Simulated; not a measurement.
# Ag4Na2, a composed functional: a self-consistent calculation at fixed positions

Program: an electronic-structure code (development build), plane waves with its own PAW datasets. The cell is strained, with displaced atoms. It was generated, and needn't be a real material.

## Input

Lengths are in Å, energies in eV and positions fractional. Keys for the starting density, mixing and convergence are left out.

```yaml
crystal:
  lattice:
    - [-0.054275, 3.951644, 3.882324]
    - [4.014022, -0.099288, 3.927337]
    - [3.980445, 3.96308, -0.065711]
  atoms:
    - { symbol: Ag, position: [0.671736, 0.636822, 0.575984] }
    - { symbol: Ag, position: [0.150092, 0.598111, 0.613102] }
    - { symbol: Ag, position: [0.611896, 0.611361, 0.106192] }
    - { symbol: Ag, position: [0.597674, 0.147942, 0.627945] }
    - { symbol: Na, position: [0.986394, 0.97469, 0.016503] }
    - { symbol: Na, position: [0.26826, 0.249905, 0.223266] }
kpoints:
  mp_grid: { grid: [4, 4, 4], shift: [0.5, 0.5, 0.0] }
magnetization:
  spin_polarized: false
scf:
  occupations: { method: gaussian, width: 0.1018 }
  lower_state_search: "off"
hamiltonian:
  pseudopotentials: { kind: paw }
  xc: { exchange: r2scan, correlation: pbesol }
basis:
  ecutwfc: 500
```

## Result

- Free energy: -33430.8166 eV per cell, -5571.8028 eV per atom (its zero depends on the PAW datasets)
- Energy extrapolated to zero smearing: -33430.8114 eV per cell
- Valence electrons: 94
- k-points at the start of the run: 32
- Spin: not polarised

Electrons near each atom are the smooth valence density's integral over a sphere (radii in Å: Ag 1.40, Na 1.40). The spheres may overlap, only waves up to 11 Å⁻¹ are summed, and the values aren't ionic charges.

| Atom | Electrons |
|---|---|
| Ag 1 | 18.12 |
| Ag 2 | 18.14 |
| Ag 3 | 18.10 |
| Ag 4 | 18.11 |
| Na 5 | 8.28 |
| Na 6 | 8.28 |

Long-wave Fourier components of the smooth valence density, as its integral over the cell times exp(-iG·r), in electrons:

| h k l | d, Å | Re | Im |
|---|---|---|---|
| 0 1 0 | 4.674 | -18.4 | 12.3 |
| 0 0 1 | 4.624 | -15.7 | 10.9 |
| 1 0 0 | 4.604 | -16.4 | 13.5 |
| 1 1 1 | 4.522 | -9.76 | -18.0 |
| 0 1 1 | 4.024 | 6.60 | -0.47 |
| 1 0 1 | 4.005 | 0.76 | -0.70 |
| 1 1 0 | 3.937 | -3.63 | 3.80 |
| 1 -1 0 | 2.870 | 14.0 | -3.81 |
| 0 1 -1 | 2.848 | 11.9 | -0.87 |
| 1 0 -1 | 2.822 | 10.6 | -1.92 |
| 1 1 2 | 2.808 | 14.0 | -4.19 |
| 1 2 1 | 2.806 | 11.6 | 12.9 |
| 2 1 1 | 2.769 | 12.4 | 12.4 |
| 1 -1 1 | 2.445 | 21.2 | -21.0 |

This state isn't known to be the ground state.
